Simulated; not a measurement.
# Cl6Ru2, PBE: a self-consistent calculation at fixed positions

Program: an electronic-structure code (development build), plane waves with its own PAW datasets. The cell matches entry 1539543 of the Crystallography Open Database, at 0.963 times its volume per atom.

## Input

Lengths are in Å, energies in eV and positions fractional. Keys for the starting density, mixing and convergence are left out.

```yaml
crystal:
  lattice:
    - [6.04922099, 0.0, 0.0]
    - [-3.02461049, 5.2387834, 0.0]
    - [0.0, 0.0, 5.58306061]
  atoms:
    - { symbol: Cl, position: [0.31, 0.0, 0.25] }
    - { symbol: Cl, position: [0.31, 0.31, 0.75] }
    - { symbol: Cl, position: [0.0, 0.31, 0.25] }
    - { symbol: Cl, position: [0.69, 0.0, 0.75] }
    - { symbol: Cl, position: [0.69, 0.69, 0.25] }
    - { symbol: Cl, position: [0.0, 0.69, 0.75] }
    - { symbol: Ru, position: [0.0, 0.0, 0.0], spin: 2, spin_axis: [0.44721, 0.0, 0.89443] }
    - { symbol: Ru, position: [0.0, 0.0, 0.5], spin: 2, spin_axis: [0.44721, 0.0, -0.89443] }
kpoints:
  mp_grid: { grid: [4, 4, 3], shift: [0.0, 0.0, 0.0] }
magnetization:
  noncollinear: true
  spin_orbit: false
scf:
  occupations: { method: fermi_dirac }
hamiltonian:
  pseudopotentials: { kind: paw }
  xc: pbe
basis:
  ecutwfc: 420
```

## Result

- Free energy: -18238.6119 eV per cell, -2279.8265 eV per atom (its zero depends on the PAW datasets)
- Energy extrapolated to zero smearing: -18238.5046 eV per cell
- Valence electrons: 74
- k-points at the start of the run: 8
- Spin: spinor wavefunctions
- Total spin moment of the cell: about (0.2, 0.0, 0.0) μB

Electrons near each atom are the smooth valence density's integral over a sphere (radii in Å: Cl 1.28, Ru 1.40). The spheres may overlap, only waves up to 11 Å⁻¹ are summed, and the values aren't ionic charges. The spin moments are the program's own, under a smooth weight round each atom that overlaps its neighbours', so an atom can show some of a neighbour's spin and they needn't add up to the total.

| Atom | Electrons | Spin moment (x, y, z), μB |
|---|---|---|
| Cl 1 | 6.28 | 0.01, 0.00, 0.00 |
| Cl 2 | 6.28 | 0.01, 0.00, 0.00 |
| Cl 3 | 6.28 | 0.01, 0.00, 0.00 |
| Cl 4 | 6.28 | 0.01, 0.00, 0.00 |
| Cl 5 | 6.28 | 0.01, 0.00, 0.00 |
| Cl 6 | 6.28 | 0.01, 0.00, 0.00 |
| Ru 7 | 15.40 | 0.06, 0.00, 0.00 |
| Ru 8 | 15.40 | 0.06, 0.00, 0.00 |

Long-wave Fourier components of the smooth valence density, as the integral over the cell of the density times exp(-iG·r), in electrons:

| h k l | d, Å | Re | Im |
|---|---|---|---|
| 1 0 0 | 5.239 | 29.4 | 0.00 |
| 1 -1 0 | 5.239 | 29.4 | 0.00 |
| 0 1 0 | 5.239 | 29.4 | 0.00 |
| 2 -1 0 | 3.025 | 9.12 | 0.00 |
| 1 1 0 | 3.025 | 9.12 | 0.00 |
| 1 -2 0 | 3.025 | 9.12 | 0.00 |
| 0 0 2 | 2.792 | -0.89 | 0.00 |
| 2 -1 1 | 2.659 | 14.4 | 0.00 |
| 2 -1 -1 | 2.659 | -14.4 | 0.00 |
| 1 1 1 | 2.659 | -14.4 | 0.00 |
| 1 1 -1 | 2.659 | 14.4 | 0.00 |
| 1 -2 1 | 2.659 | -14.4 | 0.00 |
| 1 -2 -1 | 2.659 | 14.4 | 0.00 |
| 2 0 0 | 2.619 | 13.8 | 0.00 |

This state isn't known to be the ground state.
